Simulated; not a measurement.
# Sn4As4Na4, PBE: a self-consistent calculation at fixed positions

Program: an electronic-structure code (development build), plane waves with its own PAW datasets. The cell is strained, with displaced atoms. It was generated, and needn't be a real material.

## Input

Lengths are in Å, energies in eV and positions fractional. Keys for the starting density, mixing and convergence are left out.

```yaml
crystal:
  lattice:
    - [5.94571, 3.427448, 0.048885]
    - [-1.991983, 3.444907, 0.00069]
    - [2.047481, 3.479283, 11.656183]
  atoms:
    - { symbol: Sn, position: [0.302316, 0.325983, 0.36059] }
    - { symbol: Sn, position: [0.817112, 0.810984, 0.389142] }
    - { symbol: Sn, position: [0.035339, 0.050141, 0.887088] }
    - { symbol: Sn, position: [0.58509, 0.564723, 0.860234] }
    - { symbol: As, position: [0.433191, 0.819101, 0.46951] }
    - { symbol: As, position: [0.924981, 0.217802, 0.460371] }
    - { symbol: As, position: [0.363758, 0.019569, 0.956117] }
    - { symbol: As, position: [0.861775, 0.518186, 0.963128] }
    - { symbol: Na, position: [0.015432, 0.674841, 0.625424] }
    - { symbol: Na, position: [0.517881, 0.121193, 0.621218] }
    - { symbol: Na, position: [0.079172, 0.438556, 0.145841] }
    - { symbol: Na, position: [0.555229, 0.946841, 0.140924] }
kpoints:
  mp_grid: { grid: [3, 5, 2], shift: [0.0, 0.0, 0.0] }
magnetization:
  spin_polarized: false
scf:
  occupations: { method: fermi_dirac }
  lower_state_search: "off"
hamiltonian:
  pseudopotentials: { kind: paw }
  xc: pbe
basis:
  ecutwfc: 420
```

## Result

- Free energy: -49466.3283 eV per cell, -4122.1940 eV per atom (its zero depends on the PAW datasets)
- Energy extrapolated to zero smearing: -49466.2805 eV per cell
- Valence electrons: 152
- k-points at the start of the run: 16
- Spin: not polarised

Electrons near each atom are the smooth valence density's integral over a sphere (radii in Å: Sn 1.40, As 1.40, Na 1.40). The spheres may overlap, only waves up to 11 Å⁻¹ are summed, and the values aren't ionic charges.

| Atom | Electrons |
|---|---|
| Sn 1 | 12.33 |
| Sn 2 | 12.65 |
| Sn 3 | 12.55 |
| Sn 4 | 12.37 |
| As 5 | 14.22 |
| As 6 | 14.59 |
| As 7 | 14.21 |
| As 8 | 14.47 |
| Na 9 | 8.24 |
| Na 10 | 8.31 |
| Na 11 | 8.21 |
| Na 12 | 8.23 |

Long-wave Fourier components of the smooth valence density, as the integral over the cell of the density times exp(-iG·r), in electrons:

| h k l | d, Å | Re | Im |
|---|---|---|---|
| 0 0 1 | 11.630 | -1.99 | -0.36 |
| 1 0 1 | 6.607 | -3.82 | -1.39 |
| 1 0 0 | 6.557 | 1.56 | 2.88 |
| 0 0 2 | 5.815 | 43.4 | 38.9 |
| 1 0 2 | 5.176 | -0.28 | 6.77 |
| 1 0 -1 | 5.103 | 5.48 | 0.71 |
| 0 1 1 | 3.923 | -11.1 | -1.15 |
| 0 1 0 | 3.922 | 8.88 | 1.44 |
| 0 0 3 | 3.877 | -5.07 | 5.90 |
| 1 0 3 | 3.876 | 8.21 | -4.37 |
| 1 0 -2 | 3.825 | 6.34 | 0.24 |
| 0 1 2 | 3.541 | 12.3 | 2.65 |
| 0 1 -1 | 3.540 | -3.04 | -2.24 |
| 1 -1 0 | 3.445 | -6.35 | -0.12 |

This state isn't known to be the ground state.
